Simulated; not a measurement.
# Y2F6Ag2Ba2, r2SCAN: a self-consistent calculation at fixed positions

Program: an electronic-structure code (development build), plane waves with its own PAW datasets. The cell is a known structure type with other elements put in, at an estimated volume, with no exact symmetry. It was generated, and needn't be a real material.

## Input

Lengths are in Å, energies in eV and positions fractional. Keys for the starting density, mixing and convergence are left out.

```yaml
crystal:
  lattice:
    - [3.68327327, -0.01029102, -0.0114314]
    - [1.85866712, -6.15950258, -0.01900292]
    - [0.02868225, -0.02014527, -9.22468398]
  atoms:
    - { symbol: "Y", position: [0.057029, 0.964487, 0.003645] }
    - { symbol: "Y", position: [0.93616, 0.962323, 0.4939] }
    - { symbol: F, position: [0.652309, 0.71555, 0.961083] }
    - { symbol: F, position: [0.318383, 0.301837, 0.446276] }
    - { symbol: F, position: [0.431015, 0.240319, 0.06572] }
    - { symbol: F, position: [0.662219, 0.68752, 0.560274] }
    - { symbol: Ag, position: [0.53019, 0.911607, 0.78655] }
    - { symbol: Ag, position: [0.466023, 0.094845, 0.247373] }
    - { symbol: F, position: [0.023655, 0.847325, 0.243529] }
    - { symbol: F, position: [0.971284, 0.147368, 0.760611] }
    - { symbol: Ba, position: [0.263373, 0.504085, 0.754022] }
    - { symbol: Ba, position: [0.69413, 0.509103, 0.236648] }
kpoints:
  mp_grid: { grid: [5, 3, 2], shift: [0.5, 0.5, 0.0] }
magnetization:
  spin_polarized: false
scf:
  occupations: { method: fermi_dirac }
  lower_state_search: "off"
hamiltonian:
  pseudopotentials: { kind: paw }
  xc: r2scan
basis:
  ecutwfc: 500
```

## Result

- Free energy: -39720.8085 eV per cell, -3310.0674 eV per atom (its zero depends on the PAW datasets)
- Energy extrapolated to zero smearing: -39720.7066 eV per cell
- Valence electrons: 122
- k-points at the start of the run: 16
- Spin: not polarised

Electrons near each atom are the smooth valence density's integral over a sphere (radii in Å: Y 1.40, F 0.96, Ag 1.40, Ba 1.40). The spheres may overlap, only waves up to 11 Å⁻¹ are summed, and the values aren't ionic charges.

| Atom | Electrons |
|---|---|
| Y 1 | 9.00 |
| Y 2 | 8.80 |
| F 3 | 6.80 |
| F 4 | 6.70 |
| F 5 | 6.80 |
| F 6 | 6.72 |
| Ag 7 | 18.51 |
| Ag 8 | 18.61 |
| F 9 | 6.78 |
| F 10 | 6.74 |
| Ba 11 | 7.41 |
| Ba 12 | 7.41 |

Long-wave Fourier components of the smooth valence density, as its integral over the cell times exp(-iG·r), in electrons:

| h k l | d, Å | Re | Im |
|---|---|---|---|
| 0 0 1 | 9.225 | 6.13 | -1.86 |
| 0 1 0 | 6.154 | 33.4 | 3.87 |
| 0 1 1 | 5.130 | -8.91 | 1.05 |
| 0 1 -1 | 5.109 | 21.7 | 3.17 |
| 0 0 2 | 4.612 | -20.2 | 4.36 |
| 0 1 2 | 3.699 | -14.5 | 9.96 |
| 0 1 -2 | 3.683 | -9.86 | -1.27 |
| 1 1 0 | 3.534 | -19.6 | 3.57 |
| 1 0 0 | 3.523 | -20.7 | 1.73 |
| 1 1 1 | 3.308 | 15.5 | -4.57 |
| 1 0 1 | 3.296 | -10.5 | 1.21 |
| 1 1 -1 | 3.292 | -16.2 | -4.16 |
| 1 0 -1 | 3.286 | -0.27 | -2.74 |
| 0 2 0 | 3.077 | 5.09 | 0.29 |

This state isn't known to be the ground state.
